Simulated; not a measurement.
# S4Cl2Cd2Tl2, a composed functional: a self-consistent calculation at fixed positions

Program: an electronic-structure code (development build), plane waves with its own PAW datasets. The cell is a known structure type with other elements put in, at an estimated volume. It was generated, and needn't be a real material.

## Input

Lengths are in Å, energies in eV and positions fractional. Keys for the starting density, mixing and convergence are left out.

```yaml
crystal:
  lattice:
    - [8.108888, 0.0, 0.0]
    - [0.0, 4.423991, 0.0]
    - [-1.294229, 0.0, 6.34487]
  atoms:
    - { symbol: S, position: [0.864, 0.25, 0.513] }
    - { symbol: S, position: [0.136, 0.75, 0.487] }
    - { symbol: S, position: [0.4, 0.25, 0.555] }
    - { symbol: S, position: [0.6, 0.75, 0.445] }
    - { symbol: Cl, position: [0.8182, 0.75, 0.036] }
    - { symbol: Cl, position: [0.1818, 0.25, 0.964] }
    - { symbol: Cd, position: [0.9092, 0.75, 0.6637] }
    - { symbol: Cd, position: [0.0908, 0.25, 0.3363] }
    - { symbol: Tl, position: [0.5954, 0.25, 0.3101] }
    - { symbol: Tl, position: [0.4046, 0.75, 0.6899] }
kpoints:
  mp_grid: { grid: [3, 4, 3], shift: [0.5, 0.0, 0.5] }
magnetization:
  spin_polarized: false
scf:
  occupations: { method: fermi_dirac }
  lower_state_search: "off"
hamiltonian:
  pseudopotentials: { kind: paw }
  xc: { exchange: r2scan, correlation: pbe }
basis:
  ecutwfc: 500
```

## Result

- Free energy: -45239.2272 eV per cell, -4523.9227 eV per atom (its zero depends on the PAW datasets)
- Energy extrapolated to zero smearing: -45239.1931 eV per cell
- Valence electrons: 104
- k-points at the start of the run: 15
- Spin: not polarised

Electrons near each atom are the smooth valence density's integral over a sphere (radii in Å: S 1.32, Cl 1.28, Cd 1.40, Tl 1.40). The spheres may overlap, only waves up to 11 Å⁻¹ are summed, and the values aren't ionic charges.

| Atom | Electrons |
|---|---|
| S 1 | 5.77 |
| S 2 | 5.77 |
| S 3 | 5.63 |
| S 4 | 5.63 |
| Cl 5 | 6.19 |
| Cl 6 | 6.19 |
| Cd 7 | 18.90 |
| Cd 8 | 18.90 |
| Tl 9 | 11.58 |
| Tl 10 | 11.58 |

Long-wave Fourier components of the smooth valence density, as its integral over the cell times exp(-iG·r), in electrons:

| h k l | d, Å | Re | Im |
|---|---|---|---|
| 1 0 0 | 7.945 | 16.0 | 0.00 |
| 0 0 1 | 6.345 | -34.2 | 0.00 |
| 1 0 -1 | 5.526 | -1.58 | 0.00 |
| 1 0 1 | 4.536 | -5.38 | 0.00 |
| 2 0 0 | 3.973 | 14.2 | 0.00 |
| 1 1 0 | 3.865 | -14.2 | 0.00 |
| 1 -1 0 | 3.865 | 14.2 | 0.00 |
| 2 0 -1 | 3.718 | 23.6 | 0.00 |
| 0 1 1 | 3.629 | -35.8 | 0.00 |
| 0 1 -1 | 3.629 | 35.8 | 0.00 |
| 1 1 -1 | 3.454 | 5.66 | 0.00 |
| 1 -1 -1 | 3.454 | -5.66 | 0.00 |
| 1 0 -2 | 3.173 | -8.17 | 0.00 |
| 0 0 2 | 3.172 | -6.39 | 0.00 |

This state isn't known to be the ground state.
